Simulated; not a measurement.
# Zn2Lu2, revPBE with spin-orbit coupling: a self-consistent calculation at fixed positions

Program: an electronic-structure code (development build), plane waves with its own PAW datasets. The cell is a crystal's, with a point defect. It was generated, and needn't be a real material.

## Input

Lengths are in Å, energies in eV and positions fractional. Keys for the starting density, mixing and convergence are left out.

```yaml
crystal:
  lattice:
    - [3.509185, 0.161505, -3.589693]
    - [0.136995, 3.507124, -0.02451]
    - [3.345895, 0.112485, 3.426403]
  atoms:
    - { symbol: Zn, position: [0.015744, 0.004082, 0.01554] }
    - { symbol: Lu, position: [0.50604, 0.065571, 0.450757] }
    - { symbol: Lu, position: [0.979169, 0.487196, 0.520017] }
    - { symbol: Zn, position: [0.531458, 0.484399, 0.015917] }
kpoints:
  mp_grid: { grid: [4, 5, 4], shift: [0.5, 0.0, 0.0] }
magnetization:
  noncollinear: true
  spin_orbit: true
scf:
  occupations: { method: fermi_dirac }
hamiltonian:
  pseudopotentials: { kind: paw_fr }
  xc: revpbe
basis:
  ecutwfc: 420
```

## Result

- Free energy: -36161.9301 eV per cell, -9040.4825 eV per atom (its zero depends on the PAW datasets)
- Energy extrapolated to zero smearing: -36161.8831 eV per cell
- Valence electrons: 74
- k-points at the start of the run: 40
- Spin: spinor wavefunctions, with every site's spin moment under 0.01 μB

Electrons near each atom are the smooth valence density's integral over a sphere (radii in Å: Zn 1.40, Lu 1.40). The spheres may overlap, only waves up to 11 Å⁻¹ are summed, and the values aren't ionic charges.

| Atom | Electrons |
|---|---|
| Zn 1 | 11.19 |
| Lu 2 | 23.08 |
| Lu 3 | 23.00 |
| Zn 4 | 11.27 |

Long-wave Fourier components of the smooth valence density, as its integral over the cell times exp(-iG·r), in electrons:

| h k l | d, Å | Re | Im |
|---|---|---|---|
| 1 0 0 | 5.011 | -0.02 | 4.63 |
| 0 0 1 | 4.784 | -20.6 | -5.83 |
| 1 0 -1 | 3.505 | -0.47 | -10.3 |
| 0 1 0 | 3.499 | -1.44 | -10.1 |
| 1 0 1 | 3.417 | -0.44 | 5.72 |
| 1 1 0 | 2.961 | -15.2 | 1.94 |
| 0 1 1 | 2.890 | 0.00 | -0.04 |
| 1 -1 0 | 2.784 | -15.7 | -9.76 |
| 0 1 -1 | 2.763 | 3.86 | 13.0 |
| 1 1 1 | 2.546 | 45.4 | -4.01 |
| 2 0 0 | 2.505 | 44.2 | -1.62 |
| 1 1 -1 | 2.490 | 40.3 | -5.57 |
| 1 -1 -1 | 2.462 | 44.5 | 2.37 |
| 0 0 2 | 2.392 | 40.4 | 2.03 |

This state isn't known to be the ground state.
